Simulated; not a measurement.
# Pr2Ru2As2O2, PBE +U: a self-consistent calculation at fixed positions

Program: an electronic-structure code (development build), plane waves with its own PAW datasets. The cell is a known structure type with other elements put in, at an estimated volume. It was generated, and needn't be a real material.

## Input

Lengths are in Å, energies in eV and positions fractional. Keys for the starting density, mixing and convergence are left out.

```yaml
crystal:
  lattice:
    - [4.14594107, 0.0, 0.0]
    - [0.0, 4.14594107, 0.0]
    - [0.0, 0.0, 8.31270705]
  atoms:
    - { symbol: Pr, position: [0.25, 0.25, 0.13338] }
    - { symbol: Pr, position: [0.75, 0.75, 0.86662] }
    - { symbol: Ru, position: [0.75, 0.25, 0.5] }
    - { symbol: Ru, position: [0.25, 0.75, 0.5] }
    - { symbol: As, position: [0.25, 0.25, 0.6664] }
    - { symbol: As, position: [0.75, 0.75, 0.3336] }
    - { symbol: O, position: [0.75, 0.25, 0.0] }
    - { symbol: O, position: [0.25, 0.75, 0.0] }
kpoints:
  mp_grid: { grid: [4, 4, 2], shift: [0.5, 0.5, 0.5] }
magnetization:
  spin_polarized: true
scf:
  occupations: { method: fermi_dirac }
hamiltonian:
  pseudopotentials: { kind: paw }
  xc: pbe
  hubbard:
    projectors: all-electron-ortho-atomic
    sites:
      - { species: Pr, l: f, u_eff: 2.53 }
      - { species: Ru, l: d, u_eff: 1.05 }
basis:
  ecutwfc: 420
```

## Result

- Free energy: -36480.4018 eV per cell, -4560.0502 eV per atom (its zero depends on the PAW datasets)
- Energy extrapolated to zero smearing: -36480.3459 eV per cell
- Valence electrons: 100
- k-points at the start of the run: 3
- Spin: collinear
- Total spin moment of the cell: about 4.0 μB

Electrons near each atom are the smooth valence density's integral over a sphere (radii in Å: Pr 1.40, Ru 1.40, As 1.40, O 0.95). The spheres may overlap, only waves up to 11 Å⁻¹ are summed, and the values aren't ionic charges. The spin moments are the program's own, from other spheres that don't overlap.

| Atom | Electrons | Spin moment, μB |
|---|---|---|
| Pr 1 | 10.44 | 1.89 |
| Pr 2 | 10.44 | 1.89 |
| Ru 3 | 15.25 | -0.01 |
| Ru 4 | 15.25 | -0.01 |
| As 5 | 14.35 | 0.00 |
| As 6 | 14.35 | 0.00 |
| O 7 | 5.71 | -0.03 |
| O 8 | 5.71 | -0.03 |

Long-wave Fourier components of the smooth valence density, as its integral over the cell times exp(-iG·r), in electrons:

| h k l | d, Å | Re | Im |
|---|---|---|---|
| 0 0 1 | 8.313 | -17.1 | 0.00 |
| 0 0 2 | 4.156 | 21.3 | 0.00 |
| 0 1 1 | 3.710 | 8.89 | 0.00 |
| 0 1 -1 | 3.710 | -8.89 | 0.00 |
| 1 0 1 | 3.710 | 8.89 | 0.00 |
| 1 0 -1 | 3.710 | -8.89 | 0.00 |
| 0 1 2 | 2.935 | -28.0 | 0.00 |
| 0 1 -2 | 2.935 | 28.0 | 0.00 |
| 1 0 2 | 2.935 | -28.0 | 0.00 |
| 1 0 -2 | 2.935 | 28.0 | 0.00 |
| 1 1 0 | 2.932 | -2.79 | 0.00 |
| 1 -1 0 | 2.932 | 2.79 | 0.00 |
| 0 0 3 | 2.771 | 1.78 | 0.00 |
| 1 1 1 | 2.765 | -6.44 | 0.00 |

This state isn't known to be the ground state. An open f shell has many self-consistent states, and a run often ends in a higher one.
